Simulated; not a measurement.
# KSe3CoS, PBE: a self-consistent calculation at fixed positions

Program: an electronic-structure code (development build), plane waves with its own PAW datasets. The cell is a crystal's, with a point defect. It was generated, and needn't be a real material.

## Input

Lengths are in Å, energies in eV and positions fractional. Keys for the starting density, mixing and convergence are left out.

```yaml
crystal:
  lattice:
    - [5.001497, -0.024123, -0.051108]
    - [-0.024123, 5.024676, -0.017052]
    - [-0.051108, -0.017052, 5.06043]
  atoms:
    - { symbol: K, position: [0.018268, 0.983166, 0.994255] }
    - { symbol: Se, position: [0.991844, 0.497877, 0.493722] }
    - { symbol: Se, position: [0.492444, 0.986925, 0.495501] }
    - { symbol: Se, position: [0.487578, 0.509143, 0.006446] }
    - { symbol: Co, position: [0.479388, 0.485042, 0.531995] }
    - { symbol: S, position: [0.471881, 0.792156, 0.811939] }
kpoints:
  mp_grid: { grid: [4, 4, 4], shift: [0.5, 0.5, 0.0] }
magnetization:
  spin_polarized: false
scf:
  occupations: { method: fermi_dirac }
  lower_state_search: "off"
hamiltonian:
  pseudopotentials: { kind: paw }
  xc: pbe
basis:
  ecutwfc: 420
```

## Result

- Free energy: -23967.4873 eV per cell, -3994.5812 eV per atom (its zero depends on the PAW datasets)
- Energy extrapolated to zero smearing: -23967.3851 eV per cell
- Valence electrons: 80
- k-points at the start of the run: 32
- Spin: not polarised

Electrons near each atom are the smooth valence density's integral over a sphere (radii in Å: K 1.40, Se 1.40, Co 1.39, S 1.32). The spheres may overlap, only waves up to 11 Å⁻¹ are summed, and the values aren't ionic charges.

| Atom | Electrons |
|---|---|
| K 1 | 7.91 |
| Se 2 | 14.97 |
| Se 3 | 15.54 |
| Se 4 | 15.86 |
| Co 5 | 17.00 |
| S 6 | 7.19 |

Long-wave Fourier components of the smooth valence density, as its integral over the cell times exp(-iG·r), in electrons:

| h k l | d, Å | Re | Im |
|---|---|---|---|
| 0 0 1 | 5.060 | -19.9 | 5.89 |
| 0 1 0 | 5.024 | -20.7 | 5.31 |
| 1 0 0 | 5.000 | -25.7 | -4.52 |
| 1 0 -1 | 3.593 | 4.71 | 5.10 |
| 0 1 -1 | 3.578 | 10.2 | 4.03 |
| 1 -1 0 | 3.562 | 5.57 | 3.79 |
| 0 1 1 | 3.553 | 4.91 | 1.86 |
| 1 1 0 | 3.527 | 6.76 | -2.40 |
| 1 0 1 | 3.521 | 6.52 | -5.32 |
| 1 -1 -1 | 2.926 | 26.1 | -1.19 |
| 1 1 -1 | 2.920 | 23.1 | -4.17 |
| 1 -1 1 | 2.899 | 21.9 | 2.78 |
| 1 1 1 | 2.868 | 26.1 | 1.31 |
| 0 0 2 | 2.530 | 42.2 | -2.34 |

This state isn't known to be the ground state.
